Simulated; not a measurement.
# InCo, r2SCAN: a self-consistent calculation at fixed positions

Program: an electronic-structure code (development build), plane waves with its own PAW datasets. The system is an isolated atom, molecule or cluster in a periodic box.

## Input

Lengths are in Å, energies in eV and positions fractional. Keys for the starting density, mixing and convergence are left out.

```yaml
crystal:
  lattice:
    - [11.042449, 0.0, 0.0]
    - [0.0, 14.039468, 0.0]
    - [0.0, 0.0, 11.125083]
  atoms:
    - { symbol: In, position: [0.411196, 0.175169, 0.218995] }
    - { symbol: Co, position: [0.508062, 0.329435, 0.020496] }
kpoints:
  mp_grid: { grid: [1, 1, 1], shift: [0.0, 0.0, 0.0] }
magnetization:
  spin_polarized: false
scf:
  occupations: { method: fermi_dirac }
  lower_state_search: "off"
hamiltonian:
  pseudopotentials: { kind: paw }
  xc: r2scan
basis:
  ecutwfc: 500
```

## Result

- Free energy: -10735.4342 eV per cell, -5367.7171 eV per atom (its zero depends on the PAW datasets)
- Energy extrapolated to zero smearing: -10735.2884 eV per cell
- Valence electrons: 30
- k-points at the start of the run: 1
- Spin: not polarised

Electrons near each atom are the smooth valence density's integral over a sphere (radii in Å: In 1.40, Co 1.39). The spheres may overlap, only waves up to 11 Å⁻¹ are summed, and the values aren't ionic charges.

| Atom | Electrons |
|---|---|
| In 1 | 11.20 |
| Co 2 | 15.84 |

Long-wave Fourier components of the smooth valence density, as its integral over the cell times exp(-iG·r), in electrons:

| h k l | d, Å | Re | Im |
|---|---|---|---|
| 0 1 0 | 14.040 | -2.44 | -25.9 |
| 0 0 1 | 11.125 | 18.9 | -14.1 |
| 1 0 0 | 11.042 | -27.0 | -5.63 |
| 0 1 1 | 8.719 | -19.0 | -20.6 |
| 0 1 -1 | 8.719 | 5.43 | -12.2 |
| 1 1 0 | 8.679 | -1.59 | 20.1 |
| 1 -1 0 | 8.679 | 8.13 | -26.6 |
| 1 0 1 | 7.837 | -23.9 | 11.4 |
| 1 0 -1 | 7.837 | -12.1 | -12.2 |
| 0 2 0 | 7.020 | -15.4 | 4.25 |
| 1 1 1 | 6.843 | 13.9 | 23.1 |
| 1 1 -1 | 6.843 | -1.08 | 6.38 |
| 1 -1 1 | 6.843 | -5.92 | -18.3 |
| 1 -1 -1 | 6.843 | 20.0 | -14.6 |

This state isn't known to be the ground state.
